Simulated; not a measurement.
# Li4Te2O6, r2SCAN: a self-consistent calculation at fixed positions

Program: an electronic-structure code (development build), plane waves with its own PAW datasets. The cell is strained, with displaced atoms. It was generated, and needn't be a real material.

## Input

Lengths are in Å, energies in eV and positions fractional. Keys for the starting density, mixing and convergence are left out.

```yaml
crystal:
  lattice:
    - [5.253128, 0.136879, -0.09285]
    - [2.49726, -4.786137, -0.215397]
    - [1.61579, -0.447194, -13.911144]
  atoms:
    - { symbol: Li, position: [0.970117, 0.703143, 0.05536] }
    - { symbol: Li, position: [0.35802, 0.689086, 0.944942] }
    - { symbol: Li, position: [0.03694, 0.373167, 0.941209] }
    - { symbol: Li, position: [0.653031, 0.352762, 0.065112] }
    - { symbol: Te, position: [0.29, 0.995066, 0.153618] }
    - { symbol: Te, position: [0.718862, 0.015646, 0.841989] }
    - { symbol: O, position: [0.344183, 0.646871, 0.087567] }
    - { symbol: O, position: [0.967904, 0.669969, 0.929191] }
    - { symbol: O, position: [0.684888, 0.284473, 0.926005] }
    - { symbol: O, position: [0.045093, 0.303232, 0.078846] }
    - { symbol: O, position: [0.679314, 0.980259, 0.13609] }
    - { symbol: O, position: [0.306368, 0.021472, 0.86353] }
kpoints:
  mp_grid: { grid: [4, 4, 2], shift: [0.0, 0.5, 0.0] }
magnetization:
  spin_polarized: false
scf:
  occupations: { method: fermi_dirac }
  lower_state_search: "off"
hamiltonian:
  pseudopotentials: { kind: paw }
  xc: r2scan
basis:
  ecutwfc: 500
```

## Result

- Free energy: -18223.6558 eV per cell, -1518.6380 eV per atom (its zero depends on the PAW datasets)
- Energy extrapolated to zero smearing: -18223.6558 eV per cell
- Valence electrons: 80
- k-points at the start of the run: 16
- Spin: not polarised

Electrons near each atom are the smooth valence density's integral over a sphere (radii in Å: Li 1.40, Te 1.40, O 0.95). The spheres may overlap, only waves up to 11 Å⁻¹ are summed, and the values aren't ionic charges.

| Atom | Electrons |
|---|---|
| Li 1 | 3.94 |
| Li 2 | 3.33 |
| Li 3 | 5.12 |
| Li 4 | 3.95 |
| Te 5 | 14.26 |
| Te 6 | 14.08 |
| O 7 | 5.67 |
| O 8 | 5.74 |
| O 9 | 5.69 |
| O 10 | 5.74 |
| O 11 | 5.62 |
| O 12 | 5.54 |

Long-wave Fourier components of the smooth valence density, as the integral over the cell of the density times exp(-iG·r), in electrons:

| h k l | d, Å | Re | Im |
|---|---|---|---|
| 0 0 1 | 13.854 | 56.9 | -0.62 |
| 0 0 2 | 6.927 | 8.43 | -1.32 |
| 0 1 0 | 4.840 | 22.0 | -1.34 |
| 1 0 0 | 4.702 | -2.45 | -0.07 |
| 0 1 1 | 4.674 | 11.0 | 0.12 |
| 0 0 3 | 4.618 | -26.5 | -1.29 |
| 1 0 1 | 4.577 | -15.1 | 1.25 |
| 0 1 -1 | 4.472 | 5.91 | -1.82 |
| 1 1 0 | 4.469 | -3.70 | 1.13 |
| 1 1 1 | 4.452 | -16.1 | 1.27 |
| 1 0 -1 | 4.338 | 16.3 | -1.44 |
| 0 1 2 | 4.107 | -15.3 | 1.09 |
| 1 1 -1 | 4.079 | 13.5 | 0.43 |
| 1 0 2 | 4.061 | -10.4 | 1.99 |

This state isn't known to be the ground state.
